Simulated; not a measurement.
# Ag2S6Ta2, a composed functional: a self-consistent calculation at fixed positions

Program: an electronic-structure code (development build), plane waves with its own PAW datasets. The cell is strained, with displaced atoms. It was generated, and needn't be a real material.

## Input

Lengths are in Å, energies in eV and positions fractional. Keys for the starting density, mixing and convergence are left out.

```yaml
crystal:
  lattice:
    - [3.321935, 0.03435, 0.030324]
    - [1.589424, -6.810328, 0.162915]
    - [-0.069611, 0.162846, -7.368711]
  atoms:
    - { symbol: Ag, position: [0.047044, 0.006803, 0.760851] }
    - { symbol: Ag, position: [0.99465, 0.001765, 0.253328] }
    - { symbol: S, position: [0.890785, 0.236059, 0.021145] }
    - { symbol: S, position: [0.103584, 0.78815, 0.515395] }
    - { symbol: S, position: [0.68154, 0.636148, 0.822365] }
    - { symbol: S, position: [0.296126, 0.363052, 0.340833] }
    - { symbol: Ta, position: [0.260417, 0.471343, 0.005384] }
    - { symbol: Ta, position: [0.721997, 0.534701, 0.506623] }
    - { symbol: S, position: [0.656356, 0.654224, 0.190028] }
    - { symbol: S, position: [0.382895, 0.323493, 0.673671] }
kpoints:
  mp_grid: { grid: [3, 2, 2], shift: [0, 0, 0] }
magnetization:
  spin_polarized: false
scf:
  occupations: { method: fermi_dirac }
hamiltonian:
  pseudopotentials: { kind: paw }
  xc: { preset: r2scan0, exx: 0.262 }
basis:
  ecutwfc: 500
```

## Result

The hybrid ran on the mesh above. Its free energy and density were then corrected to a 6×3×3 mesh, by adding the change that an r2SCAN run showed between the two meshes.

- Free energy: -40525.7362 eV per cell, -4052.5736 eV per atom (its zero depends on the PAW datasets)
- Valence electrons: 100
- k-points at the start of the run: 8
- Spin: not polarised

Electrons near each atom are the smooth valence density's integral over a sphere (radii in Å: Ag 1.40, S 1.32, Ta 1.40). The spheres may overlap, only waves up to 11 Å⁻¹ are summed, and the values aren't ionic charges.

| Atom | Electrons |
|---|---|
| Ag 1 | 18.18 |
| Ag 2 | 18.08 |
| S 3 | 5.84 |
| S 4 | 5.76 |
| S 5 | 5.69 |
| S 6 | 5.75 |
| Ta 7 | 11.58 |
| Ta 8 | 11.65 |
| S 9 | 5.65 |
| S 10 | 5.57 |

Long-wave Fourier components of the smooth valence density, as its integral over the cell times exp(-iG·r), in electrons:

| h k l | d, Å | Re | Im |
|---|---|---|---|
| 0 0 1 | 7.362 | -0.20 | -0.04 |
| 0 1 0 | 6.821 | 2.78 | -1.02 |
| 0 1 -1 | 5.117 | -0.19 | -6.56 |
| 0 1 1 | 4.897 | 0.73 | -5.73 |
| 0 0 2 | 3.681 | -14.1 | 0.45 |
| 0 2 0 | 3.411 | 31.2 | -1.49 |
| 0 1 -2 | 3.301 | -35.5 | -1.91 |
| 1 0 0 | 3.243 | 23.1 | -3.09 |
| 1 1 0 | 3.211 | 24.4 | -4.53 |
| 0 1 2 | 3.182 | -35.3 | 2.34 |
| 0 2 -1 | 3.148 | -0.24 | -0.77 |
| 0 2 1 | 3.044 | 2.14 | -1.57 |
| 1 0 -1 | 2.977 | -1.82 | -4.40 |
| 1 1 -1 | 2.975 | -3.93 | 5.03 |

This state isn't known to be the ground state.
